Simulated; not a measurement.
# Tl2S4In2, a composed functional: a self-consistent calculation at fixed positions

Program: an electronic-structure code (development build), plane waves with its own PAW datasets. The cell is a known structure type with other elements put in, at an estimated volume, with no exact symmetry. It was generated, and needn't be a real material.

## Input

Lengths are in Å, energies in eV and positions fractional. Keys for the starting density, mixing and convergence are left out.

```yaml
crystal:
  lattice:
    - [3.83246265, -0.00200842, 0.0007859]
    - [-1.91797083, 3.32056529, 0.00173157]
    - [0.00307614, 0.00959855, 14.98644429]
  atoms:
    - { symbol: Tl, position: [0.325197, 0.675479, 0.506007] }
    - { symbol: S, position: [0.942412, 0.963404, 0.334162] }
    - { symbol: S, position: [0.96327, 0.96226, 0.668288] }
    - { symbol: S, position: [0.300534, 0.653834, 0.167133] }
    - { symbol: S, position: [0.321188, 0.673369, 0.831563] }
    - { symbol: Tl, position: [0.031145, 0.996284, 0.004132] }
    - { symbol: In, position: [0.70748, 0.352206, 0.255525] }
    - { symbol: In, position: [0.681056, 0.374459, 0.739209] }
kpoints:
  mp_grid: { grid: [5, 5, 2], shift: [0.0, 0.0, 0.0] }
magnetization:
  spin_polarized: false
scf:
  occupations: { method: fermi_dirac, width: 0.128 }
  lower_state_search: "off"
hamiltonian:
  pseudopotentials: { kind: paw }
  xc: { exchange: r2scan, correlation: pbesol }
basis:
  ecutwfc: 500
```

## Result

- Free energy: -37826.1511 eV per cell, -4728.2689 eV per atom (its zero depends on the PAW datasets)
- Energy extrapolated to zero smearing: -37826.1491 eV per cell
- Valence electrons: 76
- k-points at the start of the run: 26
- Spin: not polarised

Electrons near each atom are the smooth valence density's integral over a sphere (radii in Å: Tl 1.40, S 1.32, In 1.40). The spheres may overlap, only waves up to 11 Å⁻¹ are summed, and the values aren't ionic charges.

| Atom | Electrons |
|---|---|
| Tl 1 | 11.14 |
| S 2 | 5.52 |
| S 3 | 5.60 |
| S 4 | 5.46 |
| S 5 | 5.40 |
| Tl 6 | 11.13 |
| In 7 | 11.61 |
| In 8 | 11.63 |

Long-wave Fourier components of the smooth valence density, as the integral over the cell of the density times exp(-iG·r), in electrons:

| h k l | d, Å | Re | Im |
|---|---|---|---|
| 0 0 1 | 14.986 | -1.30 | 0.19 |
| 0 0 2 | 7.493 | -11.1 | -2.13 |
| 0 0 3 | 4.995 | 3.07 | 0.18 |
| 0 0 4 | 3.747 | 26.8 | -0.96 |
| 1 -1 0 | 3.321 | -2.35 | -4.06 |
| 0 1 0 | 3.320 | -3.49 | 1.62 |
| 1 0 0 | 3.318 | 2.17 | 2.92 |
| 1 -1 -1 | 3.242 | 5.94 | -6.54 |
| 0 1 1 | 3.242 | 5.65 | -4.91 |
| 1 -1 1 | 3.242 | 8.44 | -2.89 |
| 0 1 -1 | 3.240 | 8.04 | -3.18 |
| 1 0 1 | 3.240 | 7.89 | -1.01 |
| 1 0 -1 | 3.239 | 6.14 | 2.49 |
| 0 1 2 | 3.037 | 12.5 | 15.4 |

This state isn't known to be the ground state.
